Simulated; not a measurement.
# Ba2LiAgO6, a composed functional: a self-consistent calculation at fixed positions

Program: an electronic-structure code (development build), plane waves with its own PAW datasets. The cell is disordered. It was generated, and needn't be a real material.

## Input

Lengths are in Å, energies in eV and positions fractional. Keys for the starting density, mixing and convergence are left out.

```yaml
crystal:
  lattice:
    - [5.198109, -0.318444, 0.412364]
    - [0.878089, 5.733157, 0.458404]
    - [0.622845, 0.440004, 4.909827]
  atoms:
    - { symbol: Ba, position: [0.771048, 0.608625, 0.610489] }
    - { symbol: Ba, position: [0.121335, 0.061469, 0.971048] }
    - { symbol: Li, position: [0.672903, 0.107293, 0.675544] }
    - { symbol: Ag, position: [0.166193, 0.540299, 0.078115] }
    - { symbol: O, position: [0.363632, 0.097354, 0.397375] }
    - { symbol: O, position: [0.769625, 0.731787, 0.082977] }
    - { symbol: O, position: [0.445343, 0.725144, 0.213746] }
    - { symbol: O, position: [0.194645, 0.342476, 0.486358] }
    - { symbol: O, position: [0.207357, 0.828777, 0.455124] }
    - { symbol: O, position: [0.276733, 0.558991, 0.6296] }
kpoints:
  mp_grid: { grid: [4, 3, 4], shift: [0.0, 0.0, 0.0] }
magnetization:
  spin_polarized: false
scf:
  occupations: { method: tetrahedron }
  lower_state_search: "off"
hamiltonian:
  pseudopotentials: { kind: paw }
  xc: { exchange: rpw86, correlation: lda }
basis:
  ecutwfc: 420
```

## Result

- Free energy: -23509.7354 eV per cell, -2350.9735 eV per atom (its zero depends on the PAW datasets)
- Valence electrons: 78
- k-points at the start of the run: 26
- Spin: not polarised

Electrons near each atom are the smooth valence density's integral over a sphere (radii in Å: Ba 1.40, Li 1.40, Ag 1.40, O 0.95). The spheres may overlap, only waves up to 11 Å⁻¹ are summed, and the values aren't ionic charges.

| Atom | Electrons |
|---|---|
| Ba 1 | 7.52 |
| Ba 2 | 7.49 |
| Li 3 | 2.47 |
| Ag 4 | 18.33 |
| O 5 | 5.50 |
| O 6 | 5.63 |
| O 7 | 5.57 |
| O 8 | 5.59 |
| O 9 | 5.57 |
| O 10 | 5.61 |

Long-wave Fourier components of the smooth valence density, as its integral over the cell times exp(-iG·r), in electrons:

| h k l | d, Å | Re | Im |
|---|---|---|---|
| 0 1 0 | 5.708 | -15.9 | 14.7 |
| 1 0 0 | 5.112 | 7.11 | -26.2 |
| 0 0 1 | 4.801 | 1.96 | -9.68 |
| 0 1 1 | 4.024 | 0.45 | 7.19 |
| 1 1 0 | 3.931 | -10.5 | 6.77 |
| 1 0 1 | 3.872 | 0.13 | 2.47 |
| 1 -1 0 | 3.695 | -2.96 | 9.20 |
| 1 1 1 | 3.518 | -1.30 | 10.9 |
| 0 1 -1 | 3.401 | -12.4 | 5.04 |
| 1 0 -1 | 3.217 | 16.8 | -0.27 |
| 1 -1 1 | 2.962 | 2.56 | 12.1 |
| 1 -1 -1 | 2.896 | -3.25 | 5.20 |
| 0 2 0 | 2.854 | 6.43 | -14.5 |
| 1 1 -1 | 2.718 | -0.44 | 1.75 |

This state isn't known to be the ground state.
